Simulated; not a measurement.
# MnNaO2, HSE06: a self-consistent calculation at fixed positions

Program: an electronic-structure code (development build), plane waves with its own PAW datasets. The cell is a known structure type with other elements put in, at an estimated volume. It was generated, and needn't be a real material.

## Input

Lengths are in Å, energies in eV and positions fractional. Keys for the starting density, mixing and convergence are left out.

```yaml
crystal:
  lattice:
    - [1.523998, 2.639641, 0.0]
    - [-1.523998, 2.639641, 0.0]
    - [0.0, -1.759757, 5.551535]
  atoms:
    - { symbol: Mn, position: [0.5, 0.5, 0.5], spin: 4.5 }
    - { symbol: Na, position: [0.0, 0.0, 0.0], spin: 0.0 }
    - { symbol: O, position: [0.235, 0.235, 0.705], spin: 0.0 }
    - { symbol: O, position: [0.765, 0.765, 0.295], spin: 0.0 }
kpoints:
  mp_grid: { grid: [7, 7, 3], shift: [0, 0, 0] }
magnetization:
  spin_polarized: true
scf:
  occupations: { method: fermi_dirac, width: 0.0371 }
hamiltonian:
  pseudopotentials: { kind: paw }
  xc: hse06
basis:
  ecutwfc: 420
```

## Result

- Free energy: -6520.8591 eV per cell, -1630.2148 eV per atom (its zero depends on the PAW datasets)
- Energy extrapolated to zero smearing: -6520.8591 eV per cell
- Valence electrons: 36
- k-points at the start of the run: 44
- Spin: collinear
- Total spin moment of the cell: about 4.0 μB

Electrons near each atom are the smooth valence density's integral over a sphere (radii in Å: Mn 1.40, Na 1.40, O 0.95). The spheres may overlap, only waves up to 11 Å⁻¹ are summed, and the values aren't ionic charges. The spin moments are the program's own, from other spheres that don't overlap.

| Atom | Electrons | Spin moment, μB |
|---|---|---|
| Mn 1 | 14.45 | 3.56 |
| Na 2 | 8.45 | 0.00 |
| O 3 | 5.70 | 0.02 |
| O 4 | 5.70 | 0.02 |

Long-wave Fourier components of the smooth valence density, as the integral over the cell of the density times exp(-iG·r), in electrons:

| h k l | d, Å | Re | Im |
|---|---|---|---|
| 0 0 1 | 5.551 | -8.19 | 0.00 |
| 0 0 2 | 2.776 | 8.88 | 0.00 |
| 1 0 0 | 2.607 | -2.27 | 0.00 |
| 0 1 0 | 2.607 | -2.27 | 0.00 |
| 1 1 -1 | 2.607 | -2.29 | 0.00 |
| 1 0 -1 | 2.516 | 7.50 | 0.00 |
| 0 1 -1 | 2.516 | 7.50 | 0.00 |
| 1 1 0 | 2.516 | 7.48 | 0.00 |
| 1 0 1 | 2.229 | 20.5 | 0.00 |
| 0 1 1 | 2.229 | 20.5 | 0.00 |
| 1 1 -2 | 2.229 | 20.6 | 0.00 |
| 1 0 -2 | 2.069 | 0.56 | 0.00 |
| 0 1 -2 | 2.069 | 0.56 | 0.00 |
| 1 1 1 | 2.069 | 0.60 | 0.00 |

This state isn't known to be the ground state.
